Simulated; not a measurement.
# Cs2PdCl4, a composed functional: a self-consistent calculation at fixed positions

Program: an electronic-structure code (development build), plane waves with its own PAW datasets. The cell is strained, with displaced atoms. It was generated, and needn't be a real material.

## Input

Lengths are in Å, energies in eV and positions fractional. Keys for the starting density, mixing and convergence are left out.

```yaml
crystal:
  lattice:
    - [7.580312, 0.117888, 0.060833]
    - [0.117888, 7.712118, 0.07291]
    - [0.038384, 0.046005, 4.583398]
  atoms:
    - { symbol: Cs, position: [0.023657, 0.514967, 0.391388] }
    - { symbol: Cs, position: [0.503758, 0.97091, 0.48817] }
    - { symbol: Pd, position: [0.960734, 0.014935, 0.001538] }
    - { symbol: Cl, position: [0.248291, 0.212755, 0.027644] }
    - { symbol: Cl, position: [0.767813, 0.242387, 0.98887] }
    - { symbol: Cl, position: [0.751305, 0.775986, 0.035875] }
    - { symbol: Cl, position: [0.218207, 0.788777, 0.030073] }
kpoints:
  mp_grid: { grid: [3, 3, 4], shift: [0.5, 0.0, 0.5] }
magnetization:
  spin_polarized: false
scf:
  occupations: { method: gaussian, width: 0.0517 }
  lower_state_search: "off"
hamiltonian:
  pseudopotentials: { kind: paw }
  xc: { exchange: { slater: 0.72, rpw86: 0.28 }, correlation: pbesol }
basis:
  ecutwfc: 420
```

## Result

- Free energy: -22128.5223 eV per cell, -3161.2175 eV per atom (its zero depends on the PAW datasets)
- Energy extrapolated to zero smearing: -22128.5223 eV per cell
- Valence electrons: 64
- k-points at the start of the run: 18
- Spin: not polarised

Electrons near each atom are the smooth valence density's integral over a sphere (radii in Å: Cs 1.40, Pd 1.40, Cl 1.28). The spheres may overlap, only waves up to 11 Å⁻¹ are summed, and the values aren't ionic charges.

| Atom | Electrons |
|---|---|
| Cs 1 | 6.67 |
| Cs 2 | 6.67 |
| Pd 3 | 17.06 |
| Cl 4 | 6.08 |
| Cl 5 | 6.19 |
| Cl 6 | 6.13 |
| Cl 7 | 6.12 |

Long-wave Fourier components of the smooth valence density, as its integral over the cell times exp(-iG·r), in electrons:

| h k l | d, Å | Re | Im |
|---|---|---|---|
| 0 1 0 | 7.708 | 20.9 | 0.35 |
| 1 0 0 | 7.577 | 18.2 | 3.18 |
| 1 1 0 | 5.488 | 3.37 | 1.85 |
| 1 -1 0 | 5.323 | 2.86 | 4.79 |
| 0 0 1 | 4.582 | 25.8 | -6.64 |
| 0 1 1 | 3.972 | 17.6 | -0.76 |
| 1 0 1 | 3.949 | 14.5 | 0.95 |
| 0 1 -1 | 3.906 | 14.0 | -4.40 |
| 1 0 -1 | 3.894 | 17.0 | 6.57 |
| 0 2 0 | 3.854 | 4.61 | -0.61 |
| 2 0 0 | 3.788 | 2.57 | 4.11 |
| 1 1 1 | 3.562 | 20.5 | 4.91 |
| 1 2 0 | 3.478 | 10.6 | -2.24 |
| 1 -1 -1 | 3.476 | 19.1 | 0.55 |

This state isn't known to be the ground state.
